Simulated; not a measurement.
# F8Rb2Au2, a composed functional: a self-consistent calculation at fixed positions

Program: an electronic-structure code (development build), plane waves with its own PAW datasets. The cell is a slab in vacuum. It was generated, and needn't be a real material.

## Input

Lengths are in Å, energies in eV and positions fractional. Keys for the starting density, mixing and convergence are left out.

```yaml
crystal:
  lattice:
    - [7.326311, 0.0, 0.0]
    - [-2.662794, 5.671674, 0.0]
    - [0.0, 0.0, 15.152288]
  atoms:
    - { symbol: F, position: [0.290806, 0.324829, 0.333218] }
    - { symbol: F, position: [0.702424, 0.054434, 0.039885] }
    - { symbol: F, position: [0.483747, 0.104326, 0.204464] }
    - { symbol: F, position: [0.496657, 0.56758, 0.160146] }
    - { symbol: F, position: [0.949272, 0.825676, 0.261561] }
    - { symbol: F, position: [0.881218, 0.241044, 0.309207] }
    - { symbol: F, position: [0.134572, 0.230109, 0.123555] }
    - { symbol: F, position: [0.190038, 0.761596, 0.076344] }
    - { symbol: Rb, position: [0.217763, 0.631521, 0.23091] }
    - { symbol: Rb, position: [0.445685, 0.206705, 0.044621] }
    - { symbol: Au, position: [0.619149, 0.282772, 0.312765] }
    - { symbol: Au, position: [0.849004, 0.9042, 0.146915] }
kpoints:
  mp_grid: { grid: [3, 3, 1], shift: [0.0, 0.5, 0.0] }
magnetization:
  spin_polarized: false
scf:
  occupations: { method: fermi_dirac }
  lower_state_search: "off"
hamiltonian:
  pseudopotentials: { kind: paw }
  xc:
    exchange: { pbe: { weight: 1.0, kappa: 0.848, mu: 0.254 } }
    correlation: { pbe: { weight: 1.0, beta: 0.0425 } }
basis:
  ecutwfc: 420
```

## Result

- Free energy: -39541.3171 eV per cell, -3295.1098 eV per atom (its zero depends on the PAW datasets)
- Energy extrapolated to zero smearing: -39541.1631 eV per cell
- Valence electrons: 112
- k-points at the start of the run: 5
- Spin: not polarised

Electrons near each atom are the smooth valence density's integral over a sphere (radii in Å: F 0.96, Rb 1.40, Au 1.40). The spheres may overlap, only waves up to 11 Å⁻¹ are summed, and the values aren't ionic charges.

| Atom | Electrons |
|---|---|
| F 1 | 6.49 |
| F 2 | 6.55 |
| F 3 | 6.62 |
| F 4 | 6.54 |
| F 5 | 6.59 |
| F 6 | 6.58 |
| F 7 | 6.54 |
| F 8 | 6.52 |
| Rb 9 | 7.51 |
| Rb 10 | 7.50 |
| Au 11 | 17.51 |
| Au 12 | 17.33 |

Long-wave Fourier components of the smooth valence density, as its integral over the cell times exp(-iG·r), in electrons:

| h k l | d, Å | Re | Im |
|---|---|---|---|
| 0 0 1 | 15.152 | 30.5 | -84.7 |
| 0 0 2 | 7.576 | -31.5 | -24.4 |
| 1 0 0 | 6.632 | -6.68 | 9.60 |
| 1 0 1 | 6.075 | 9.04 | 1.72 |
| 1 0 -1 | 6.075 | -7.63 | -3.81 |
| 0 1 0 | 5.672 | 14.3 | -18.3 |
| 1 -1 0 | 5.659 | 5.06 | -5.05 |
| 0 1 1 | 5.312 | 3.59 | 3.67 |
| 0 1 -1 | 5.312 | 29.6 | 16.4 |
| 1 -1 1 | 5.301 | 1.63 | 0.03 |
| 1 -1 -1 | 5.301 | 10.8 | 11.3 |
| 0 0 3 | 5.051 | 5.63 | -1.54 |
| 1 0 2 | 4.990 | -4.84 | -13.0 |
| 1 0 -2 | 4.990 | 1.53 | 0.84 |

This state isn't known to be the ground state.
